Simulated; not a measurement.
# BiAgCs2Br6, PBE: a self-consistent calculation at fixed positions

Program: an electronic-structure code (development build), plane waves with its own PAW datasets. The cell matches entry 4131244 of the Crystallography Open Database, at 1.031 times its volume per atom.

## Input

Lengths are in Å, energies in eV and positions fractional. Keys for the starting density, mixing and convergence are left out.

```yaml
crystal:
  lattice:
    - [0.0, 5.672916, 5.672916]
    - [5.672916, 0.0, 5.672916]
    - [5.672916, 5.672916, 0.0]
  atoms:
    - { symbol: Bi, position: [0.0, 0.0, 0.0] }
    - { symbol: Ag, position: [0.5, 0.5, 0.5] }
    - { symbol: Cs, position: [0.25, 0.25, 0.25] }
    - { symbol: Cs, position: [0.75, 0.75, 0.75] }
    - { symbol: Br, position: [0.25055, 0.74945, 0.25055] }
    - { symbol: Br, position: [0.25055, 0.74945, 0.74945] }
    - { symbol: Br, position: [0.74945, 0.25055, 0.74945] }
    - { symbol: Br, position: [0.74945, 0.25055, 0.25055] }
    - { symbol: Br, position: [0.25055, 0.25055, 0.74945] }
    - { symbol: Br, position: [0.74945, 0.74945, 0.25055] }
kpoints:
  mp_grid: { grid: [3, 3, 3], shift: [0.0, 0.0, 0.0] }
magnetization:
  spin_polarized: false
scf:
  occupations: { method: fermi_dirac, width: 0.0232 }
  lower_state_search: "off"
hamiltonian:
  pseudopotentials: { kind: paw }
  xc: pbe
basis:
  ecutwfc: 420
```

## Result

- Free energy: -48039.1278 eV per cell, -4803.9128 eV per atom (its zero depends on the PAW datasets)
- Energy extrapolated to zero smearing: -48039.1278 eV per cell
- Valence electrons: 94
- k-points at the start of the run: 4
- Spin: not polarised

Electrons near each atom are the smooth valence density's integral over a sphere (radii in Å: Bi 1.40, Ag 1.40, Cs 1.40, Br 1.40). The spheres may overlap, only waves up to 11 Å⁻¹ are summed, and the values aren't ionic charges.

| Atom | Electrons |
|---|---|
| Bi 1 | 12.60 |
| Ag 2 | 17.87 |
| Cs 3 | 6.67 |
| Cs 4 | 6.67 |
| Br 5 | 6.07 |
| Br 6 | 6.07 |
| Br 7 | 6.07 |
| Br 8 | 6.07 |
| Br 9 | 6.07 |
| Br 10 | 6.07 |

Long-wave Fourier components of the smooth valence density, as its integral over the cell times exp(-iG·r), in electrons:

| h k l | d, Å | Re | Im |
|---|---|---|---|
| 0 1 0 | 6.551 | -4.71 | 0.00 |
| 1 0 0 | 6.551 | -4.71 | 0.00 |
| 0 0 1 | 6.551 | -4.71 | 0.00 |
| 1 1 1 | 6.551 | -4.71 | 0.00 |
| 0 1 1 | 5.673 | 27.1 | 0.00 |
| 1 0 1 | 5.673 | 27.1 | 0.00 |
| 1 1 0 | 5.673 | 27.1 | 0.00 |
| 1 -1 0 | 4.011 | 25.4 | 0.00 |
| 0 1 -1 | 4.011 | 25.4 | 0.00 |
| 1 0 -1 | 4.011 | 25.4 | 0.00 |
| 1 2 1 | 4.011 | 25.4 | 0.00 |
| 2 1 1 | 4.011 | 25.4 | 0.00 |
| 1 1 2 | 4.011 | 25.4 | 0.00 |
| 1 -1 1 | 3.421 | -4.89 | 0.00 |

This state isn't known to be the ground state.
